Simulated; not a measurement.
# Cu2Bi2Ba2, PBEsol: a self-consistent calculation at fixed positions

Program: an electronic-structure code (development build), plane waves with its own PAW datasets. The cell is strained, with displaced atoms. It was generated, and needn't be a real material.

## Input

Lengths are in Å, energies in eV and positions fractional. Keys for the starting density, mixing and convergence are left out.

```yaml
crystal:
  lattice:
    - [4.957378, 0.041194, 0.029014]
    - [-2.443014, 4.175794, -0.026412]
    - [0.057942, -0.027453, 9.76075]
  atoms:
    - { symbol: Cu, position: [0.306032, 0.665039, 0.772302] }
    - { symbol: Cu, position: [0.653971, 0.315469, 0.238914] }
    - { symbol: Bi, position: [0.354972, 0.677037, 0.246061] }
    - { symbol: Bi, position: [0.671476, 0.343857, 0.754119] }
    - { symbol: Ba, position: [0.03876, 0.04227, 0.988599] }
    - { symbol: Ba, position: [0.966792, 0.995987, 0.494444] }
kpoints:
  mp_grid: { grid: [4, 4, 2], shift: [0.5, 0.0, 0.5] }
magnetization:
  spin_polarized: false
scf:
  occupations: { method: fermi_dirac }
  lower_state_search: "off"
hamiltonian:
  pseudopotentials: { kind: paw }
  xc: pbesol
basis:
  ecutwfc: 420
```

## Result

- Free energy: -49389.5714 eV per cell, -8231.5952 eV per atom (its zero depends on the PAW datasets)
- Energy extrapolated to zero smearing: -49389.5638 eV per cell
- Valence electrons: 88
- k-points at the start of the run: 16
- Spin: not polarised

Electrons near each atom are the smooth valence density's integral over a sphere (radii in Å: Cu 1.40, Bi 1.40, Ba 1.40). The spheres may overlap, only waves up to 11 Å⁻¹ are summed, and the values aren't ionic charges.

| Atom | Electrons |
|---|---|
| Cu 1 | 18.27 |
| Cu 2 | 18.28 |
| Bi 3 | 12.92 |
| Bi 4 | 12.91 |
| Ba 5 | 7.34 |
| Ba 6 | 7.31 |

Long-wave Fourier components of the smooth valence density, as the integral over the cell of the density times exp(-iG·r), in electrons:

| h k l | d, Å | Re | Im |
|---|---|---|---|
| 0 0 1 | 9.760 | 4.58 | 0.17 |
| 0 0 2 | 4.880 | -43.9 | 3.73 |
| 1 0 0 | 4.300 | -15.9 | -1.12 |
| 1 -1 0 | 4.237 | -17.9 | 0.06 |
| 0 1 0 | 4.196 | -14.9 | -1.52 |
| 1 0 1 | 3.945 | 9.68 | 1.78 |
| 1 0 -1 | 3.924 | -13.1 | -8.64 |
| 1 -1 1 | 3.905 | -10.1 | -1.75 |
| 1 -1 -1 | 3.868 | 5.87 | 1.72 |
| 0 1 -1 | 3.863 | 8.94 | 2.15 |
| 0 1 1 | 3.847 | -13.0 | -3.15 |
| 0 0 3 | 3.253 | -10.6 | 1.42 |
| 1 0 2 | 3.238 | 35.2 | 0.99 |
| 1 -1 2 | 3.220 | 27.9 | 1.37 |

This state isn't known to be the ground state.
